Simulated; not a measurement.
# I2O6B2, HSE06: a self-consistent calculation at fixed positions

Program: an electronic-structure code (development build), plane waves with its own PAW datasets. The cell is a known structure type with other elements put in, at an estimated volume. It was generated, and needn't be a real material.

## Input

Lengths are in Å, energies in eV and positions fractional. Keys for the starting density, mixing and convergence are left out.

```yaml
crystal:
  lattice:
    - [2.718455, 4.708498, 0.0]
    - [-2.718455, 4.708498, 0.0]
    - [-2.718455, 1.569496, 5.977471]
  atoms:
    - { symbol: I, position: [0.0, 0.0, 0.0] }
    - { symbol: I, position: [0.5, 0.0, 0.5] }
    - { symbol: O, position: [0.9713, 0.7787, 0.75] }
    - { symbol: O, position: [0.25, 0.2213, 0.75] }
    - { symbol: O, position: [0.5287, 0.5, 0.75] }
    - { symbol: O, position: [0.0287, 0.2213, 0.25] }
    - { symbol: O, position: [0.75, 0.7787, 0.25] }
    - { symbol: O, position: [0.4713, 0.5, 0.25] }
    - { symbol: B, position: [0.25, 0.5, 0.75] }
    - { symbol: B, position: [0.75, 0.5, 0.25] }
kpoints:
  mp_grid: { grid: [2, 3, 2], shift: [0, 0, 0] }
magnetization:
  spin_polarized: false
scf:
  occupations: { method: fermi_dirac }
hamiltonian:
  pseudopotentials: { kind: paw }
  xc: hse06
basis:
  ecutwfc: 420
```

## Result

The hybrid ran on the mesh above. Its free energy and density were then corrected to a 4×4×3 mesh, by adding the change that a PBE run showed between the two meshes.

- Free energy: -18738.5444 eV per cell, -1873.8544 eV per atom (its zero depends on the PAW datasets)
- Valence electrons: 76
- k-points at the start of the run: 8
- Spin: not polarised

Electrons near each atom are the smooth valence density's integral over a sphere (radii in Å: I 1.40, O 0.95, B 1.15). The spheres may overlap, only waves up to 11 Å⁻¹ are summed, and the values aren't ionic charges.

| Atom | Electrons |
|---|---|
| I 1 | 14.60 |
| I 2 | 14.60 |
| O 3 | 5.62 |
| O 4 | 5.62 |
| O 5 | 5.62 |
| O 6 | 5.62 |
| O 7 | 5.62 |
| O 8 | 5.62 |
| B 9 | 3.78 |
| B 10 | 3.78 |

Long-wave Fourier components of the smooth valence density, as its integral over the cell times exp(-iG·r), in electrons:

| h k l | d, Å | Re | Im |
|---|---|---|---|
| 1 0 0 | 4.554 | -0.03 | 0.00 |
| 1 1 0 | 4.554 | 0.03 | 0.00 |
| 0 1 0 | 4.169 | 14.6 | 0.00 |
| 1 0 -1 | 4.169 | 14.7 | 0.00 |
| 1 1 1 | 4.169 | 14.7 | 0.00 |
| 1 0 1 | 3.247 | 29.5 | 0.00 |
| 1 1 -1 | 3.247 | 29.5 | 0.00 |
| 0 1 2 | 3.247 | 29.5 | 0.00 |
| 0 0 2 | 2.989 | -8.97 | 0.00 |
| 1 -1 -1 | 2.719 | 9.10 | 0.00 |
| 2 1 0 | 2.719 | 9.09 | 0.00 |
| 1 2 1 | 2.719 | 9.12 | 0.00 |
| 1 2 0 | 2.475 | -17.7 | 0.00 |
| 1 2 2 | 2.475 | 17.8 | 0.00 |

This state isn't known to be the ground state.
